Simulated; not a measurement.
# Ge2Rh2Dy, r2SCAN: a self-consistent calculation at fixed positions

Program: an electronic-structure code (development build), plane waves with its own PAW datasets. The cell is a known structure type with other elements put in, then strained and with its atoms displaced. It was generated, and needn't be a real material.

## Input

Lengths are in Å, energies in eV and positions fractional. Keys for the starting density, mixing and convergence are left out.

```yaml
crystal:
  lattice:
    - [0.112102, 4.113724, -0.109276]
    - [4.048371, 0.112102, 0.135506]
    - [1.910235, 2.250007, -5.097017]
  atoms:
    - { symbol: Ge, position: [0.40277, 0.378114, 0.257789] }
    - { symbol: Ge, position: [0.611224, 0.595661, 0.770447] }
    - { symbol: Rh, position: [0.750957, 0.252301, 0.497129] }
    - { symbol: Rh, position: [0.24317, 0.738001, 0.528577] }
    - { symbol: Dy, position: [0.038644, 0.03086, 0.986922] }
kpoints:
  mp_grid: { grid: [5, 5, 4], shift: [0.0, 0.5, 0.0] }
magnetization:
  spin_polarized: false
scf:
  occupations: { method: fermi_dirac }
  lower_state_search: standard
hamiltonian:
  pseudopotentials: { kind: paw }
  xc: r2scan
basis:
  ecutwfc: 500
```

## Result

- Free energy: -32053.9865 eV per cell, -6410.7973 eV per atom (its zero depends on the PAW datasets)
- Energy extrapolated to zero smearing: -32053.8203 eV per cell
- Valence electrons: 82
- k-points at the start of the run: 51
- Spin: not polarised

Electrons near each atom are the smooth valence density's integral over a sphere (radii in Å: Ge 1.40, Rh 1.40, Dy 1.40). The spheres may overlap, only waves up to 11 Å⁻¹ are summed, and the values aren't ionic charges.

| Atom | Electrons |
|---|---|
| Ge 1 | 13.53 |
| Ge 2 | 13.57 |
| Rh 3 | 16.59 |
| Rh 4 | 16.57 |
| Dy 5 | 17.85 |

Long-wave Fourier components of the smooth valence density, as its integral over the cell times exp(-iG·r), in electrons:

| h k l | d, Å | Re | Im |
|---|---|---|---|
| 0 0 1 | 5.096 | -11.1 | 3.59 |
| 1 0 1 | 3.883 | 2.53 | -0.64 |
| 0 1 0 | 3.845 | -3.70 | -4.28 |
| 1 0 0 | 3.735 | -2.49 | -2.73 |
| 0 1 1 | 3.667 | -1.32 | -1.46 |
| 1 1 1 | 2.965 | 9.30 | -4.64 |
| 1 -1 0 | 2.799 | 10.2 | -2.70 |
| 1 0 2 | 2.692 | 21.4 | -3.39 |
| 0 1 -1 | 2.692 | 24.7 | -1.02 |
| 1 1 0 | 2.574 | 32.7 | -3.66 |
| 1 1 2 | 2.551 | 26.2 | -4.67 |
| 0 0 2 | 2.548 | 11.3 | 2.04 |
| 1 0 -1 | 2.548 | 18.3 | -3.33 |
| 1 -1 1 | 2.547 | 29.4 | -1.35 |

This state isn't known to be the ground state.
